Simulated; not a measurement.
# BrYLu4Bi2, a composed functional: a self-consistent calculation at fixed positions

Program: an electronic-structure code (development build), plane waves with its own PAW datasets. The cell is disordered. It was generated, and needn't be a real material.

## Input

Lengths are in Å, energies in eV and positions fractional. Keys for the starting density, mixing and convergence are left out.

```yaml
crystal:
  lattice:
    - [6.619882, -0.257224, -1.385121]
    - [-0.623929, 5.635349, 0.406984]
    - [1.810338, -0.880784, 5.412815]
  atoms:
    - { symbol: Br, position: [0.499131, 0.632337, 0.899204] }
    - { symbol: "Y", position: [0.840824, 0.117258, 0.954174] }
    - { symbol: Lu, position: [0.985932, 0.452467, 0.408817] }
    - { symbol: Lu, position: [0.387588, 0.124818, 0.819748] }
    - { symbol: Lu, position: [0.489019, 0.364977, 0.333218] }
    - { symbol: Lu, position: [0.718137, 0.894336, 0.447498] }
    - { symbol: Bi, position: [0.071159, 0.696572, 0.878636] }
    - { symbol: Bi, position: [0.289265, 0.860827, 0.253592] }
kpoints:
  mp_grid: { grid: [3, 3, 3], shift: [0.0, 0.0, 0.0] }
magnetization:
  spin_polarized: false
scf:
  occupations: { method: fermi_dirac }
  lower_state_search: "off"
hamiltonian:
  pseudopotentials: { kind: paw }
  xc: { exchange: slater, correlation: pbe }
basis:
  ecutwfc: 420
```

## Result

- Free energy: -87971.9311 eV per cell, -10996.4914 eV per atom (its zero depends on the PAW datasets)
- Energy extrapolated to zero smearing: -87971.7795 eV per cell
- Valence electrons: 148
- k-points at the start of the run: 14
- Spin: not polarised

Electrons near each atom are the smooth valence density's integral over a sphere (radii in Å: Br 1.40, Y 1.40, Lu 1.40, Bi 1.40). The spheres may overlap, only waves up to 11 Å⁻¹ are summed, and the values aren't ionic charges.

| Atom | Electrons |
|---|---|
| Br 1 | 6.15 |
| Y 2 | 8.95 |
| Lu 3 | 22.88 |
| Lu 4 | 22.97 |
| Lu 5 | 22.93 |
| Lu 6 | 22.91 |
| Bi 7 | 13.05 |
| Bi 8 | 13.08 |

Long-wave Fourier components of the smooth valence density, as its integral over the cell times exp(-iG·r), in electrons:

| h k l | d, Å | Re | Im |
|---|---|---|---|
| 1 0 0 | 6.645 | -14.2 | -2.41 |
| 0 0 1 | 5.704 | -19.8 | -16.4 |
| 0 1 0 | 5.583 | 3.89 | -5.91 |
| 1 -1 0 | 4.623 | -14.0 | -14.3 |
| 1 0 1 | 4.569 | 6.94 | -21.1 |
| 0 1 -1 | 4.208 | 12.7 | -20.6 |
| 1 0 -1 | 4.122 | -11.6 | -23.7 |
| 1 1 0 | 3.994 | -24.3 | 23.3 |
| 1 -1 1 | 3.902 | 6.94 | -18.1 |
| 0 1 1 | 3.802 | 14.5 | 19.4 |
| 1 -1 -1 | 3.345 | -13.3 | -16.0 |
| 2 0 0 | 3.323 | 20.4 | 19.0 |
| 1 1 -1 | 3.287 | 22.3 | 7.80 |
| 1 1 1 | 3.256 | 20.6 | -19.7 |

This state isn't known to be the ground state.
